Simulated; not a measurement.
# N8, r2SCAN: a self-consistent calculation at fixed positions

Program: an electronic-structure code (development build), plane waves with its own PAW datasets. The cell is strained, with displaced atoms. It was generated, and needn't be a real material.

## Input

Lengths are in Å, energies in eV and positions fractional. Keys for the starting density, mixing and convergence are left out.

```yaml
crystal:
  lattice:
    - [5.6850806, 0.0163162, -0.01022353]
    - [0.0163162, 5.60461731, -0.04739558]
    - [-0.01022353, -0.04739558, 5.68673003]
  atoms:
    - { symbol: "N", position: [0.05569907, 0.05781908, 0.05195725] }
    - { symbol: "N", position: [0.4423841, 0.94392673, 0.5578685] }
    - { symbol: "N", position: [0.54202009, 0.44682823, 0.94616916] }
    - { symbol: "N", position: [0.93907711, 0.5569388, 0.4406673] }
    - { symbol: "N", position: [0.93981688, 0.93880607, 0.94230426] }
    - { symbol: "N", position: [0.56250446, 0.05560748, 0.44246351] }
    - { symbol: "N", position: [0.43999722, 0.55364092, 0.05581207] }
    - { symbol: "N", position: [0.03473011, 0.43902129, 0.55301857] }
kpoints:
  mp_grid: { grid: [3, 3, 3], shift: [0.0, 0.5, 0.5] }
magnetization:
  spin_polarized: false
scf:
  occupations: { method: gaussian, width: 0.0817 }
  lower_state_search: "off"
hamiltonian:
  pseudopotentials: { kind: paw }
  xc: r2scan
basis:
  ecutwfc: 500
```

## Result

- Free energy: -3078.0495 eV per cell, -384.7562 eV per atom (its zero depends on the PAW datasets)
- Energy extrapolated to zero smearing: -3078.0495 eV per cell
- Valence electrons: 40
- k-points at the start of the run: 14
- Spin: not polarised

Electrons near each atom are the smooth valence density's integral over a sphere (radii in Å: N 1.02). The spheres may overlap, only waves up to 11 Å⁻¹ are summed, and the values aren't ionic charges.

| Atom | Electrons |
|---|---|
| N 1 | 5.45 |
| N 2 | 5.36 |
| N 3 | 5.79 |
| N 4 | 5.64 |
| N 5 | 5.45 |
| N 6 | 5.36 |
| N 7 | 5.79 |
| N 8 | 5.64 |

Long-wave Fourier components of the smooth valence density, as its integral over the cell times exp(-iG·r), in electrons:

| h k l | d, Å | Re | Im |
|---|---|---|---|
| 0 0 1 | 5.686 | 0.10 | -0.06 |
| 1 0 0 | 5.685 | 0.09 | 0.46 |
| 0 1 0 | 5.604 | -0.08 | 0.01 |
| 1 0 -1 | 4.027 | -0.39 | -0.98 |
| 0 1 -1 | 4.025 | -0.11 | -0.15 |
| 1 0 1 | 4.013 | -0.31 | -0.95 |
| 1 1 0 | 4.002 | 0.01 | -0.09 |
| 1 -1 0 | 3.979 | 0.10 | 0.09 |
| 0 1 1 | 3.958 | -0.17 | 0.46 |
| 1 1 -1 | 3.295 | 22.4 | 0.88 |
| 1 -1 1 | 3.275 | 23.1 | 0.67 |
| 1 1 1 | 3.251 | 22.5 | 1.11 |
| 1 -1 -1 | 3.246 | 22.8 | 0.36 |
| 0 0 2 | 2.843 | 18.6 | 0.28 |

This state isn't known to be the ground state.
